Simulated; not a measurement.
# NiSnF6, PBE: a self-consistent calculation at fixed positions

Program: an electronic-structure code (development build), plane waves with its own PAW datasets. The cell is strained, with displaced atoms. It was generated, and needn't be a real material.

## Input

Lengths are in Å, energies in eV and positions fractional. Keys for the starting density, mixing and convergence are left out.

```yaml
crystal:
  lattice:
    - [2.717544, 4.460346, 0.079447]
    - [-2.542027, 4.359011, 0.25807]
    - [-2.75959, 1.592743, 4.355465]
  atoms:
    - { symbol: Ni, position: [0.504213, 0.970443, 0.561493], spin: 2, spin_axis: [0.9909, -0.05909, -0.1209] }
    - { symbol: Sn, position: [0.999122, 0.995695, 0.975923] }
    - { symbol: F, position: [0.406729, 0.633575, 0.212829] }
    - { symbol: F, position: [0.032379, 0.186018, 0.25864] }
    - { symbol: F, position: [0.785056, 0.790744, 0.231696] }
    - { symbol: F, position: [0.63591, 0.37414, 0.796804] }
    - { symbol: F, position: [0.965957, 0.840607, 0.771215] }
    - { symbol: F, position: [0.189519, 0.202819, 0.786503] }
kpoints:
  mp_grid: { grid: [4, 5, 4], shift: [0.5, 0.5, 0.5] }
magnetization:
  noncollinear: true
  spin_orbit: false
scf:
  occupations: { method: fermi_dirac }
hamiltonian:
  pseudopotentials: { kind: paw }
  xc: pbe
basis:
  ecutwfc: 420
```

## Result

- Free energy: -16706.5126 eV per cell, -2088.3141 eV per atom (its zero depends on the PAW datasets)
- Energy extrapolated to zero smearing: -16706.5070 eV per cell
- Valence electrons: 74
- k-points at the start of the run: 40
- Spin: spinor wavefunctions
- Total spin moment of the cell: about (2.0, -0.1, -0.2) μB

Electrons near each atom are the smooth valence density's integral over a sphere (radii in Å: Ni 1.38, Sn 1.40, F 0.96). The spheres may overlap, only waves up to 11 Å⁻¹ are summed, and the values aren't ionic charges. The spin moments are the program's own, under a smooth weight round each atom that overlaps its neighbours', so an atom can show some of a neighbour's spin and they needn't add up to the total.

| Atom | Electrons | Spin moment (x, y, z), μB |
|---|---|---|
| Ni 1 | 16.52 | 1.61, -0.10, -0.20 |
| Sn 2 | 15.40 | 0.02, 0.00, 0.00 |
| F 3 | 6.81 | 0.05, 0.00, -0.01 |
| F 4 | 6.64 | 0.10, -0.01, -0.01 |
| F 5 | 6.73 | 0.06, 0.00, -0.01 |
| F 6 | 6.97 | 0.06, 0.00, -0.01 |
| F 7 | 6.88 | 0.04, 0.00, -0.01 |
| F 8 | 6.89 | 0.06, 0.00, -0.01 |

Long-wave Fourier components of the smooth valence density, as the integral over the cell of the density times exp(-iG·r), in electrons:

| h k l | d, Å | Re | Im |
|---|---|---|---|
| 0 1 1 | 4.312 | 3.49 | 5.87 |
| 1 0 0 | 4.284 | 1.67 | 2.05 |
| 0 0 1 | 4.192 | 1.82 | 6.76 |
| 1 1 0 | 4.048 | 0.28 | -5.29 |
| 1 0 -1 | 3.749 | 20.4 | 2.06 |
| 1 1 1 | 3.749 | 18.7 | 0.25 |
| 0 1 0 | 3.452 | 23.4 | 2.65 |
| 0 1 2 | 2.697 | 22.8 | -4.06 |
| 1 -1 -1 | 2.623 | 4.40 | 0.54 |
| 2 1 0 | 2.607 | 4.70 | 2.88 |
| 1 0 1 | 2.568 | 18.3 | -2.09 |
| 1 2 1 | 2.512 | 10.4 | 0.99 |
| 1 1 -1 | 2.464 | 23.4 | 4.17 |
| 1 -1 -2 | 2.301 | -23.3 | -11.2 |

This state isn't known to be the ground state.
